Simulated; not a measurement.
# Na4Mg2Sb2, PBE: a self-consistent calculation at fixed positions

Program: an electronic-structure code (development build), plane waves with its own PAW datasets. The cell is a known structure type with other elements put in, at an estimated volume. It was generated, and needn't be a real material.

## Input

Lengths are in Å, energies in eV and positions fractional. Keys for the starting density, mixing and convergence are left out.

```yaml
crystal:
  lattice:
    - [5.03836, 0.0, 0.0]
    - [-2.51918, 4.363348, 0.0]
    - [0.0, 0.0, 10.028407]
  atoms:
    - { symbol: Na, position: [0.3333, 0.6667, 0.5808] }
    - { symbol: Na, position: [0.6666, 0.3333, 0.0808] }
    - { symbol: Na, position: [0.3333, 0.6667, 0.9192] }
    - { symbol: Na, position: [0.6667, 0.3334, 0.4192] }
    - { symbol: Mg, position: [0.0, 0.0, 0.25] }
    - { symbol: Mg, position: [0.0, 0.0, 0.75] }
    - { symbol: Sb, position: [0.3333, 0.6667, 0.25] }
    - { symbol: Sb, position: [0.6666, 0.3333, 0.75] }
kpoints:
  mp_grid: { grid: [4, 4, 2], shift: [0.0, 0.0, 0.5] }
magnetization:
  spin_polarized: false
scf:
  occupations: { method: fermi_dirac }
  lower_state_search: "off"
hamiltonian:
  pseudopotentials: { kind: paw }
  xc: pbe
basis:
  ecutwfc: 420
```

## Result

- Free energy: -22764.4446 eV per cell, -2845.5556 eV per atom (its zero depends on the PAW datasets)
- Energy extrapolated to zero smearing: -22764.3819 eV per cell
- Valence electrons: 86
- k-points at the start of the run: 16
- Spin: not polarised

Electrons near each atom are the smooth valence density's integral over a sphere (radii in Å: Na 1.40, Mg 1.40, Sb 1.40). The spheres may overlap, only waves up to 11 Å⁻¹ are summed, and the values aren't ionic charges.

| Atom | Electrons |
|---|---|
| Na 1 | 8.26 |
| Na 2 | 8.26 |
| Na 3 | 8.26 |
| Na 4 | 8.26 |
| Mg 5 | 8.86 |
| Mg 6 | 8.86 |
| Sb 7 | 13.17 |
| Sb 8 | 13.17 |

Long-wave Fourier components of the smooth valence density, as its integral over the cell times exp(-iG·r), in electrons:

| h k l | d, Å | Re | Im |
|---|---|---|---|
| 0 0 2 | 5.014 | -24.9 | 0.00 |
| 0 1 0 | 4.363 | -10.2 | 0.00 |
| 1 0 0 | 4.363 | -10.2 | -0.01 |
| 1 -1 0 | 4.363 | -10.2 | -0.01 |
| 0 1 1 | 4.001 | 6.61 | 0.00 |
| 0 1 -1 | 4.001 | -6.61 | 0.00 |
| 1 0 1 | 4.001 | -6.61 | -0.01 |
| 1 0 -1 | 4.001 | 6.60 | 0.00 |
| 1 -1 1 | 4.001 | 6.61 | 0.00 |
| 1 -1 -1 | 4.001 | -6.61 | 0.00 |
| 0 1 2 | 3.292 | -12.3 | 0.00 |
| 0 1 -2 | 3.292 | -12.3 | 0.00 |
| 1 0 2 | 3.292 | -12.3 | 0.01 |
| 1 0 -2 | 3.292 | -12.3 | 0.00 |

This state isn't known to be the ground state.
